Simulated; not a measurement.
# MnO, r2SCAN: a self-consistent calculation at fixed positions

Program: an electronic-structure code (development build), plane waves with its own PAW datasets. The cell is a known structure type with other elements put in, at an estimated volume. It was generated, and needn't be a real material.

## Input

Lengths are in Å, energies in eV and positions fractional. Keys for the starting density, mixing and convergence are left out.

```yaml
crystal:
  lattice:
    - [0.0, 2.21690837, 2.21690837]
    - [2.21690837, 0.0, 2.21690837]
    - [2.21690837, 2.21690837, 0.0]
  atoms:
    - { symbol: Mn, position: [0.0, 0.0, 0.0], spin: 5.0 }
    - { symbol: O, position: [0.5, 0.5, 0.5] }
kpoints:
  mp_grid: { grid: [7, 7, 7], shift: [0.0, 0.0, 0.0] }
magnetization:
  spin_polarized: true
scf:
  occupations: { method: fermi_dirac }
hamiltonian:
  pseudopotentials: { kind: paw }
  xc: r2scan
basis:
  ecutwfc: 500
```

## Result

- Free energy: -4473.6151 eV per cell, -2236.8076 eV per atom (its zero depends on the PAW datasets)
- Energy extrapolated to zero smearing: -4473.6122 eV per cell
- Valence electrons: 21
- k-points at the start of the run: 20
- Spin: collinear
- Total spin moment of the cell: about 5.0 μB

Electrons near each atom are the smooth valence density's integral over a sphere (radii in Å: Mn 1.40, O 0.95). The spheres may overlap, only waves up to 11 Å⁻¹ are summed, and the values aren't ionic charges. The spin moments are the program's own, from other spheres that don't overlap.

| Atom | Electrons | Spin moment, μB |
|---|---|---|
| Mn 1 | 14.18 | 4.25 |
| O 2 | 5.72 | 0.26 |

Long-wave Fourier components of the smooth valence density, as its integral over the cell times exp(-iG·r), in electrons:

| h k l | d, Å | Re | Im |
|---|---|---|---|
| 0 0 1 | 2.560 | 5.35 | 0.00 |
| 0 1 0 | 2.560 | 5.35 | 0.00 |
| 1 0 0 | 2.560 | 5.35 | 0.00 |
| 1 1 1 | 2.560 | 5.35 | 0.00 |
| 0 1 1 | 2.217 | 11.9 | 0.00 |
| 1 0 1 | 2.217 | 11.9 | 0.00 |
| 1 1 0 | 2.217 | 11.9 | 0.00 |
| 0 1 -1 | 1.568 | 7.65 | 0.00 |
| 1 0 -1 | 1.568 | 7.65 | 0.00 |
| 1 1 2 | 1.568 | 7.65 | 0.00 |
| 1 2 1 | 1.568 | 7.65 | 0.00 |
| 1 -1 0 | 1.568 | 7.65 | 0.00 |
| 2 1 1 | 1.568 | 7.65 | 0.00 |
| 0 1 2 | 1.337 | 3.06 | 0.00 |

This state isn't known to be the ground state.
